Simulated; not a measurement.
# TeSm2Cl6, PBE +U: a self-consistent calculation at fixed positions

Program: an electronic-structure code (development build), plane waves with its own PAW datasets. The cell is a known structure type with other elements put in, at an estimated volume. It was generated, and needn't be a real material.

## Input

Lengths are in Å, energies in eV and positions fractional. Keys for the starting density, mixing and convergence are left out.

```yaml
crystal:
  lattice:
    - [0.0, 6.96537354, 0.0]
    - [6.96537354, 0.0, 0.0]
    - [3.48268628, 3.48268628, -4.92530535]
  atoms:
    - { symbol: Te, position: [0.0, 0.0, 0.0] }
    - { symbol: Sm, position: [0.25, 0.75, 0.5] }
    - { symbol: Sm, position: [0.75, 0.25, 0.5] }
    - { symbol: Cl, position: [0.25, 0.25, 0.5] }
    - { symbol: Cl, position: [0.75, 0.75, 0.5] }
    - { symbol: Cl, position: [0.251, 0.251, 0.0] }
    - { symbol: Cl, position: [0.251, 0.749, 0.0] }
    - { symbol: Cl, position: [0.749, 0.749, 0.0] }
    - { symbol: Cl, position: [0.749, 0.251, 0.0] }
kpoints:
  mp_grid: { grid: [3, 3, 4], shift: [0.0, 0.0, 0.5] }
magnetization:
  spin_polarized: true
scf:
  occupations: { method: fermi_dirac }
hamiltonian:
  pseudopotentials: { kind: paw }
  xc: pbe
  hubbard:
    projectors: all-electron-ortho-atomic
    sites: [{ species: Sm, l: f, u: 3.64, j: 0.48 }]
basis:
  ecutwfc: 420
```

## Result

- Free energy: -29953.7488 eV per cell, -3328.1943 eV per atom (its zero depends on the PAW datasets)
- Energy extrapolated to zero smearing: -29953.6593 eV per cell
- Valence electrons: 90
- k-points at the start of the run: 18 (the crystal's symmetry wasn't imposed)
- Spin: collinear
- Total spin moment of the cell: about 12.6 μB

Electrons near each atom are the smooth valence density's integral over a sphere (radii in Å: Te 1.40, Sm 1.40, Cl 1.28). The spheres may overlap, only waves up to 11 Å⁻¹ are summed, and the values aren't ionic charges. The spin moments are the program's own, from other spheres that don't overlap.

| Atom | Electrons | Spin moment, μB |
|---|---|---|
| Te 1 | 14.26 | 0.01 |
| Sm 2 | 13.67 | 6.07 |
| Sm 3 | 13.67 | 6.07 |
| Cl 4 | 6.25 | 0.00 |
| Cl 5 | 6.25 | 0.00 |
| Cl 6 | 6.25 | 0.00 |
| Cl 7 | 6.25 | 0.00 |
| Cl 8 | 6.25 | 0.00 |
| Cl 9 | 6.25 | 0.00 |

Long-wave Fourier components of the smooth valence density, as its integral over the cell times exp(-iG·r), in electrons:

| h k l | d, Å | Re | Im |
|---|---|---|---|
| 0 1 0 | 5.687 | 13.1 | 0.00 |
| 1 0 0 | 5.687 | 13.1 | 0.00 |
| 0 1 1 | 5.687 | 13.1 | 0.00 |
| 1 0 1 | 5.687 | 13.1 | 0.00 |
| 0 0 1 | 4.925 | -0.69 | 0.00 |
| 1 -1 0 | 4.925 | -0.71 | 0.00 |
| 1 1 1 | 4.925 | -0.71 | 0.00 |
| 1 1 0 | 3.483 | 22.0 | 0.00 |
| 1 -1 1 | 3.483 | 22.0 | 0.00 |
| 1 -1 -1 | 3.483 | 22.0 | 0.00 |
| 1 1 2 | 3.483 | 22.0 | 0.00 |
| 0 2 1 | 3.483 | 21.9 | 0.00 |
| 2 0 1 | 3.483 | 22.0 | 0.00 |
| 0 1 -1 | 2.970 | 9.12 | 0.00 |

This state isn't known to be the ground state. An open f shell has many self-consistent states, and a run often ends in a higher one.
